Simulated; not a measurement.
# DyAsRu2HoSi2, a composed functional: a self-consistent calculation at fixed positions

Program: an electronic-structure code (development build), plane waves with its own PAW datasets. The cell is a stack of two films. It was generated, and needn't be a real material.

## Input

Lengths are in Å, energies in eV and positions fractional. Keys for the starting density, mixing and convergence are left out.

```yaml
crystal:
  lattice:
    - [4.168443, 0.003228, 0.00705]
    - [-0.003228, -4.122832, -0.014274]
    - [0.014257, 0.028864, 8.386197]
  atoms:
    - { symbol: Dy, position: [0.22913, 0.781582, 0.207538] }
    - { symbol: As, position: [0.660021, 0.253846, 0.174124] }
    - { symbol: Ru, position: [0.155594, 0.702086, 0.883247] }
    - { symbol: Ru, position: [0.69202, 0.208889, 0.856196] }
    - { symbol: Ho, position: [0.66874, 0.645128, 0.608387] }
    - { symbol: Si, position: [0.215682, 0.127838, 0.71945] }
    - { symbol: Si, position: [0.162305, 0.169092, 0.440703] }
kpoints:
  mp_grid: { grid: [4, 5, 2], shift: [0.0, 0.5, 0.0] }
magnetization:
  spin_polarized: false
scf:
  occupations: { method: fermi_dirac }
  lower_state_search: "off"
hamiltonian:
  pseudopotentials: { kind: paw }
  xc:
    exchange: { pbe: { weight: 1.0, kappa: 1.057, mu: 0.1857 } }
    correlation: { pbe: { weight: 1.0, beta: 0.0884 } }
basis:
  ecutwfc: 420
```

## Result

- Free energy: -39618.6951 eV per cell, -5659.8136 eV per atom (its zero depends on the PAW datasets)
- Energy extrapolated to zero smearing: -39617.9724 eV per cell
- Valence electrons: 96
- k-points at the start of the run: 22
- Spin: not polarised

Electrons near each atom are the smooth valence density's integral over a sphere (radii in Å: Dy 1.40, As 1.40, Ru 1.40, Ho 1.40, Si 1.40). The spheres may overlap, only waves up to 11 Å⁻¹ are summed, and the values aren't ionic charges.

| Atom | Electrons |
|---|---|
| Dy 1 | 18.08 |
| As 2 | 14.02 |
| Ru 3 | 15.10 |
| Ru 4 | 15.16 |
| Ho 5 | 18.98 |
| Si 6 | 3.99 |
| Si 7 | 3.30 |

Long-wave Fourier components of the smooth valence density, as its integral over the cell times exp(-iG·r), in electrons:

| h k l | d, Å | Re | Im |
|---|---|---|---|
| 0 0 1 | 8.386 | 12.7 | 5.69 |
| 0 0 2 | 4.193 | -19.0 | -8.91 |
| 1 0 0 | 4.168 | -8.41 | 6.58 |
| 0 1 0 | 4.123 | -5.18 | 12.5 |
| 1 0 1 | 3.738 | -9.94 | -8.55 |
| 1 0 -1 | 3.728 | 19.5 | -8.42 |
| 0 1 -1 | 3.710 | 8.28 | -0.41 |
| 0 1 1 | 3.690 | 4.12 | -15.5 |
| 1 0 2 | 2.961 | 13.4 | 17.9 |
| 1 0 -2 | 2.951 | -9.59 | -6.68 |
| 0 1 -2 | 2.950 | -13.5 | -6.15 |
| 1 -1 0 | 2.933 | -23.4 | -15.8 |
| 0 1 2 | 2.930 | 3.81 | 7.18 |
| 1 1 0 | 2.929 | 28.2 | 3.11 |

This state isn't known to be the ground state.
